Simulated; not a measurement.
# Ge4Cl12Rb4, r2SCAN: a self-consistent calculation at fixed positions

Program: an electronic-structure code (development build), plane waves with its own PAW datasets. The cell is a crystal's, with a point defect. It was generated, and needn't be a real material.

## Input

Lengths are in Å, energies in eV and positions fractional. Keys for the starting density, mixing and convergence are left out.

```yaml
crystal:
  lattice:
    - [7.686056, -0.006847, 0.080153]
    - [-1.520172, 6.897287, 5.40856]
    - [-1.508273, -6.892823, 5.406481]
  atoms:
    - { symbol: Ge, position: [0.07927, 0.65956, 0.418491] }
    - { symbol: Ge, position: [0.119459, 0.168382, 0.888772] }
    - { symbol: Cl, position: [0.882942, 0.833773, 0.099114] }
    - { symbol: Ge, position: [0.885772, 0.342849, 0.601212] }
    - { symbol: Cl, position: [0.097181, 0.455729, 0.236961] }
    - { symbol: Cl, position: [0.109922, 0.948417, 0.711753] }
    - { symbol: Cl, position: [0.878035, 0.058271, 0.276092] }
    - { symbol: Cl, position: [0.884928, 0.538232, 0.798906] }
    - { symbol: Cl, position: [0.33184, 0.12059, 0.099797] }
    - { symbol: Cl, position: [0.311994, 0.580369, 0.577885] }
    - { symbol: Cl, position: [0.666944, 0.664327, 0.165131] }
    - { symbol: Ge, position: [0.671587, 0.144181, 0.656306] }
    - { symbol: Cl, position: [0.672969, 0.383213, 0.408615] }
    - { symbol: Cl, position: [0.684735, 0.879843, 0.902269] }
    - { symbol: Cl, position: [0.33269, 0.864954, 0.387985] }
    - { symbol: Cl, position: [0.289657, 0.317302, 0.847455] }
    - { symbol: Rb, position: [0.710475, 0.294469, 0.044969] }
    - { symbol: Rb, position: [0.721621, 0.792312, 0.547375] }
    - { symbol: Rb, position: [0.298876, 0.213, 0.512352] }
    - { symbol: Rb, position: [0.293635, 0.709559, 0.946301] }
kpoints:
  mp_grid: { grid: [3, 2, 2], shift: [0.5, 0.0, 0.0] }
magnetization:
  spin_polarized: false
scf:
  occupations: { method: fermi_dirac }
  lower_state_search: "off"
hamiltonian:
  pseudopotentials: { kind: paw }
  xc: r2scan
total_charge: 2
basis:
  ecutwfc: 500
```

## Result

- Free energy: -43348.8787 eV per cell, -2167.4439 eV per atom (its zero depends on the PAW datasets)
- Energy extrapolated to zero smearing: -43348.7068 eV per cell
- Valence electrons: 174
- k-points at the start of the run: 8
- Spin: not polarised

Electrons near each atom are the smooth valence density's integral over a sphere (radii in Å: Ge 1.40, Cl 1.28, Rb 1.40). The spheres may overlap, only waves up to 11 Å⁻¹ are summed, and the values aren't ionic charges.

| Atom | Electrons |
|---|---|
| Ge 1 | 12.68 |
| Ge 2 | 13.54 |
| Cl 3 | 6.07 |
| Ge 4 | 12.91 |
| Cl 5 | 6.24 |
| Cl 6 | 6.24 |
| Cl 7 | 6.07 |
| Cl 8 | 6.20 |
| Cl 9 | 6.16 |
| Cl 10 | 6.21 |
| Cl 11 | 6.10 |
| Ge 12 | 12.44 |
| Cl 13 | 6.17 |
| Cl 14 | 6.10 |
| Cl 15 | 6.16 |
| Cl 16 | 6.61 |
| Rb 17 | 7.45 |
| Rb 18 | 7.47 |
| Rb 19 | 7.48 |
| Rb 20 | 7.44 |

Long-wave Fourier components of the smooth valence density, as its integral over the cell times exp(-iG·r), in electrons:

| h k l | d, Å | Re | Im |
|---|---|---|---|
| 0 1 0 | 8.527 | 0.18 | -13.2 |
| 0 0 1 | 8.524 | -13.1 | 14.7 |
| 1 0 0 | 7.423 | 21.7 | 3.88 |
| 0 1 -1 | 6.895 | -7.94 | -9.11 |
| 1 -1 0 | 6.272 | -11.8 | 0.71 |
| 1 0 -1 | 6.263 | -2.75 | -7.12 |
| 0 1 1 | 5.423 | 31.3 | 4.12 |
| 1 0 1 | 5.108 | -4.70 | -3.64 |
| 1 1 0 | 5.104 | -4.26 | -0.15 |
| 1 -1 1 | 5.056 | 19.9 | 3.28 |
| 1 1 -1 | 5.048 | -13.9 | -10.6 |
| 1 -1 -1 | 5.047 | 34.7 | 3.79 |
| 0 2 0 | 4.263 | -26.4 | -10.5 |
| 0 0 2 | 4.262 | 15.0 | -1.75 |

This state isn't known to be the ground state.
